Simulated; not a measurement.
# S8CoW2Li2, LDA: a self-consistent calculation at fixed positions

Program: an electronic-structure code (development build), plane waves with its own PAW datasets. The cell is a known structure type with other elements put in, then strained and with its atoms displaced. It was generated, and needn't be a real material.

## Input

Lengths are in Å, energies in eV and positions fractional. Keys for the starting density, mixing and convergence are left out.

```yaml
crystal:
  lattice:
    - [6.01012, -0.006916, 0.014338]
    - [2.953938, 6.228432, 0.014414]
    - [-0.170284, 2.730139, 6.627903]
  atoms:
    - { symbol: S, position: [0.036741, 0.238444, 0.917827] }
    - { symbol: S, position: [0.969091, 0.758142, 0.080123] }
    - { symbol: Co, position: [0.503312, 0.999544, 0.998177], spin: 3.0 }
    - { symbol: W, position: [0.735558, 0.532522, 0.667619], spin: 1.0 }
    - { symbol: W, position: [0.267902, 0.465499, 0.335419], spin: 1.0 }
    - { symbol: S, position: [0.548778, 0.275029, 0.668329] }
    - { symbol: S, position: [0.45626, 0.720965, 0.328607] }
    - { symbol: S, position: [0.951341, 0.733758, 0.538227] }
    - { symbol: S, position: [0.050043, 0.270655, 0.458859] }
    - { symbol: S, position: [0.48121, 0.751591, 0.803668] }
    - { symbol: S, position: [0.514316, 0.24985, 0.198779] }
    - { symbol: Li, position: [0.972, 0.074318, 0.255117] }
    - { symbol: Li, position: [0.020914, 0.926406, 0.744312] }
kpoints:
  mp_grid: { grid: [4, 3, 3], shift: [0.5, 0.5, 0.5] }
magnetization:
  spin_polarized: true
scf:
  occupations: { method: fermi_dirac, width: 0.0347 }
hamiltonian:
  pseudopotentials: { kind: paw }
  xc: lda
basis:
  ecutwfc: 420
```

## Result

- Free energy: -32687.7703 eV per cell, -2514.4439 eV per atom (its zero depends on the PAW datasets)
- Energy extrapolated to zero smearing: -32687.7563 eV per cell
- Valence electrons: 99
- k-points at the start of the run: 18
- Spin: collinear
- Total spin moment of the cell: about 2.8 μB

Electrons near each atom are the smooth valence density's integral over a sphere (radii in Å: S 1.32, Co 1.39, W 1.40, Li 1.40). The spheres may overlap, only waves up to 11 Å⁻¹ are summed, and the values aren't ionic charges. The spin moments are the program's own, from other spheres that don't overlap.

| Atom | Electrons | Spin moment, μB |
|---|---|---|
| S 1 | 5.42 | 0.06 |
| S 2 | 5.42 | 0.07 |
| Co 3 | 16.14 | 2.00 |
| W 4 | 12.74 | 0.02 |
| W 5 | 12.82 | 0.02 |
| S 6 | 5.35 | 0.06 |
| S 7 | 5.33 | 0.06 |
| S 8 | 5.37 | 0.05 |
| S 9 | 5.38 | 0.05 |
| S 10 | 5.42 | 0.04 |
| S 11 | 5.46 | 0.04 |
| Li 12 | 2.83 | 0.00 |
| Li 13 | 2.86 | 0.00 |

Long-wave Fourier components of the smooth valence density, as its integral over the cell times exp(-iG·r), in electrons:

| h k l | d, Å | Re | Im |
|---|---|---|---|
| 0 0 1 | 6.625 | 0.94 | 0.19 |
| 0 1 0 | 5.759 | -4.66 | -0.09 |
| 0 1 1 | 5.512 | 23.7 | 0.60 |
| 1 0 0 | 5.330 | -12.8 | 0.25 |
| 1 1 0 | 5.325 | -13.3 | 0.46 |
| 1 0 -1 | 4.614 | 4.95 | 0.14 |
| 1 1 1 | 4.516 | 6.63 | -0.26 |
| 1 1 -1 | 3.862 | -29.7 | 0.12 |
| 1 0 1 | 3.807 | -28.2 | 0.32 |
| 0 1 -1 | 3.703 | 27.8 | -0.01 |
| 0 1 2 | 3.508 | 20.8 | 0.27 |
| 1 -1 -1 | 3.387 | -29.2 | 0.72 |
| 1 2 1 | 3.345 | -29.3 | -0.06 |
| 0 0 2 | 3.312 | 1.67 | 0.60 |

This state isn't known to be the ground state.
